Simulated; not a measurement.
# O2RbNa4CuS, r2SCAN +U: a self-consistent calculation at fixed positions

Program: an electronic-structure code (development build), plane waves with its own PAW datasets. The cell is a crystal's, with a point defect. It was generated, and needn't be a real material.

## Input

Lengths are in Å, energies in eV and positions fractional. Keys for the starting density, mixing and convergence are left out.

```yaml
crystal:
  lattice:
    - [4.741537, 0.012196, 0.008065]
    - [0.012196, 4.6322, -0.029536]
    - [0.014521, -0.053177, 8.444049]
  atoms:
    - { symbol: O, position: [0.01646, 0.002984, 0.217418] }
    - { symbol: O, position: [0.017884, 0.001364, 0.780438] }
    - { symbol: Rb, position: [0.510569, 0.003592, 0.259033] }
    - { symbol: Na, position: [0.992278, 0.499165, 0.263557] }
    - { symbol: Na, position: [0.484874, 0.967321, 0.741168] }
    - { symbol: Na, position: [0.972771, 0.498983, 0.732357] }
    - { symbol: Cu, position: [0.997235, 0.989067, 0.007189] }
    - { symbol: Na, position: [0.978197, 0.9948, 0.495017] }
    - { symbol: S, position: [0.510403, 0.499336, 0.500344] }
kpoints:
  mp_grid: { grid: [4, 4, 2], shift: [0.0, 0.0, 0.0] }
magnetization:
  spin_polarized: true
scf:
  occupations: { method: gaussian, width: 0.1257 }
hamiltonian:
  pseudopotentials: { kind: paw }
  xc: r2scan
  hubbard:
    projectors: all-electron-ortho-atomic
    sites: [{ species: Cu, l: d, u: 4.23, j: 0.8 }]
    double_counting: amf
basis:
  ecutwfc: 500
```

## Result

- Free energy: -17911.3399 eV per cell, -1990.1489 eV per atom (its zero depends on the PAW datasets)
- Energy extrapolated to zero smearing: -17911.3399 eV per cell
- Valence electrons: 82
- k-points at the start of the run: 20
- Spin: collinear, with every site's spin moment under 0.01 μB

Electrons near each atom are the smooth valence density's integral over a sphere (radii in Å: O 0.95, Rb 1.40, Na 1.40, Cu 1.40, S 1.32). The spheres may overlap, only waves up to 11 Å⁻¹ are summed, and the values aren't ionic charges.

| Atom | Electrons |
|---|---|
| O 1 | 5.76 |
| O 2 | 5.62 |
| Rb 3 | 7.67 |
| Na 4 | 8.34 |
| Na 5 | 8.31 |
| Na 6 | 8.32 |
| Cu 7 | 19.02 |
| Na 8 | 8.28 |
| S 9 | 5.28 |

Eigenvalues of the Hubbard occupation matrices (spin up; spin down):

- Cu 7 3d: 0.81 1.00 1.00 1.00 1.00; 0.81 1.00 1.00 1.00 1.00

Long-wave Fourier components of the smooth valence density, as its integral over the cell times exp(-iG·r), in electrons:

| h k l | d, Å | Re | Im |
|---|---|---|---|
| 0 0 1 | 8.444 | 3.87 | -0.55 |
| 1 0 0 | 4.742 | 32.3 | 1.83 |
| 0 1 0 | 4.632 | 29.6 | 2.57 |
| 0 0 2 | 4.222 | -10.1 | -1.72 |
| 1 0 1 | 4.140 | 14.9 | -4.06 |
| 1 0 -1 | 4.128 | 14.3 | 1.28 |
| 0 1 -1 | 4.083 | 17.4 | 0.27 |
| 0 1 1 | 4.039 | 14.1 | 1.34 |
| 1 1 0 | 3.322 | 9.69 | -2.11 |
| 1 -1 0 | 3.305 | 9.48 | -1.65 |
| 1 0 2 | 3.159 | 7.79 | 0.14 |
| 1 0 -2 | 3.148 | 7.65 | 2.34 |
| 0 1 -2 | 3.140 | 11.8 | 1.10 |
| 0 1 2 | 3.101 | 12.3 | -0.79 |

This state isn't known to be the ground state.
